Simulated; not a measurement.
# Mo4Ta4N4, a composed functional: a self-consistent calculation at fixed positions

Program: an electronic-structure code (development build), plane waves with its own PAW datasets. The cell is disordered. It was generated, and needn't be a real material.

## Input

Lengths are in Å, energies in eV and positions fractional. Keys for the starting density, mixing and convergence are left out.

```yaml
crystal:
  lattice:
    - [5.786482, 0.051493, -0.015788]
    - [-0.212746, 5.368554, -1.257908]
    - [-1.954665, 0.019051, 5.031439]
  atoms:
    - { symbol: Mo, position: [0.46402, 0.086928, 0.583723] }
    - { symbol: Mo, position: [0.924827, 0.154476, 0.299703] }
    - { symbol: Mo, position: [0.29891, 0.834232, 0.839018] }
    - { symbol: Mo, position: [0.887141, 0.334033, 0.75216] }
    - { symbol: Ta, position: [0.806968, 0.776213, 0.647382] }
    - { symbol: Ta, position: [0.14204, 0.731561, 0.210048] }
    - { symbol: Ta, position: [0.289234, 0.266497, 0.146182] }
    - { symbol: Ta, position: [0.675625, 0.53313, 0.116309] }
    - { symbol: "N", position: [0.513975, 0.859173, 0.247447] }
    - { symbol: "N", position: [0.179007, 0.462096, 0.658744] }
    - { symbol: "N", position: [0.686099, 0.876504, 0.984965] }
    - { symbol: "N", position: [0.573608, 0.136082, 0.000551] }
kpoints:
  mp_grid: { grid: [4, 4, 4], shift: [0.0, 0.5, 0.0] }
magnetization:
  spin_polarized: false
scf:
  occupations: { method: gaussian, width: 0.0355 }
  lower_state_search: "off"
hamiltonian:
  pseudopotentials: { kind: paw }
  xc: { exchange: r2scan, correlation: pbesol }
basis:
  ecutwfc: 500
```

## Result

- Free energy: -61260.0803 eV per cell, -5105.0067 eV per atom (its zero depends on the PAW datasets)
- Energy extrapolated to zero smearing: -61260.0772 eV per cell
- Valence electrons: 128
- k-points at the start of the run: 32
- Spin: not polarised

Electrons near each atom are the smooth valence density's integral over a sphere (radii in Å: Mo 1.40, Ta 1.40, N 1.02). The spheres may overlap, only waves up to 11 Å⁻¹ are summed, and the values aren't ionic charges.

| Atom | Electrons |
|---|---|
| Mo 1 | 13.33 |
| Mo 2 | 13.11 |
| Mo 3 | 13.46 |
| Mo 4 | 13.19 |
| Ta 5 | 11.47 |
| Ta 6 | 11.55 |
| Ta 7 | 11.66 |
| Ta 8 | 11.69 |
| N 9 | 5.11 |
| N 10 | 4.82 |
| N 11 | 5.22 |
| N 12 | 5.33 |

Long-wave Fourier components of the smooth valence density, as its integral over the cell times exp(-iG·r), in electrons:

| h k l | d, Å | Re | Im |
|---|---|---|---|
| 0 1 0 | 5.379 | 10.1 | -1.02 |
| 1 0 0 | 5.356 | -0.80 | 2.34 |
| 0 0 1 | 4.902 | 9.12 | -0.99 |
| 1 0 -1 | 4.579 | -1.63 | -1.78 |
| 0 1 -1 | 4.103 | -2.54 | 3.59 |
| 1 -1 0 | 4.023 | -14.8 | -1.15 |
| 1 1 -1 | 3.698 | 4.64 | 4.65 |
| 1 1 0 | 3.603 | -9.11 | -7.43 |
| 1 -1 -1 | 3.308 | -1.32 | 11.4 |
| 0 1 1 | 3.280 | -9.15 | 4.87 |
| 1 0 1 | 3.082 | -8.62 | -2.89 |
| 1 -1 1 | 2.943 | 2.73 | -16.1 |
| 2 0 -1 | 2.845 | 2.29 | -6.10 |
| 0 2 0 | 2.690 | -15.4 | 3.43 |

This state isn't known to be the ground state.
